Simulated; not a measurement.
# Rh2Ge2, PBE with spin-orbit coupling: a self-consistent calculation at fixed positions

Program: an electronic-structure code (development build), plane waves with its own PAW datasets. The cell is a crystal's, with a point defect. It was generated, and needn't be a real material.

## Input

Lengths are in Å, energies in eV and positions fractional. Keys for the starting density, mixing and convergence are left out.

```yaml
crystal:
  lattice:
    - [0.011737, 4.055398, -0.023349]
    - [4.053782, 0.011737, 0.153324]
    - [1.841464, 2.062699, -4.985869]
  atoms:
    - { symbol: Rh, position: [0.737041, 0.274856, 0.540501], spin: 1, spin_axis: [0.32299, 0.3618, -0.87452] }
    - { symbol: Rh, position: [0.231722, 0.754785, 0.463248], spin: 1, spin_axis: [0.32299, 0.3618, -0.87452] }
    - { symbol: Ge, position: [0.356201, 0.376179, 0.270069] }
    - { symbol: Ge, position: [0.640114, 0.651586, 0.734296] }
kpoints:
  mp_grid: { grid: [5, 5, 4], shift: [0.5, 0.0, 0.0] }
magnetization:
  noncollinear: true
  spin_orbit: true
scf:
  occupations: { method: fermi_dirac }
hamiltonian:
  pseudopotentials: { kind: paw_fr }
  xc: pbe
basis:
  ecutwfc: 420
```

## Result

- Free energy: -21398.6388 eV per cell, -5349.6597 eV per atom (its zero depends on the PAW datasets)
- Energy extrapolated to zero smearing: -21398.6232 eV per cell
- Valence electrons: 62
- k-points at the start of the run: 100
- Spin: spinor wavefunctions, with every site's spin moment under 0.01 μB

Electrons near each atom are the smooth valence density's integral over a sphere (radii in Å: Rh 1.40, Ge 1.40). The spheres may overlap, only waves up to 11 Å⁻¹ are summed, and the values aren't ionic charges.

| Atom | Electrons |
|---|---|
| Rh 1 | 16.70 |
| Rh 2 | 16.73 |
| Ge 3 | 13.62 |
| Ge 4 | 13.67 |

Long-wave Fourier components of the smooth valence density, as its integral over the cell times exp(-iG·r), in electrons:

| h k l | d, Å | Re | Im |
|---|---|---|---|
| 0 0 1 | 5.040 | -30.4 | 0.36 |
| 0 1 0 | 3.856 | -15.7 | 1.38 |
| 1 0 1 | 3.778 | -21.6 | -0.53 |
| 1 0 0 | 3.747 | -13.0 | -0.12 |
| 0 1 1 | 3.659 | -6.96 | 0.67 |
| 1 1 1 | 2.873 | -0.85 | -1.55 |
| 1 -1 0 | 2.855 | -1.46 | -2.06 |
| 0 1 -1 | 2.686 | 11.6 | -0.83 |
| 1 0 2 | 2.602 | 23.0 | 0.45 |
| 1 0 -1 | 2.572 | 19.0 | 0.83 |
| 1 -1 1 | 2.552 | 16.3 | 3.10 |
| 1 1 0 | 2.546 | 15.0 | 0.35 |
| 0 0 2 | 2.520 | -0.88 | 0.08 |
| 0 1 2 | 2.494 | 4.50 | -0.49 |

This state isn't known to be the ground state.
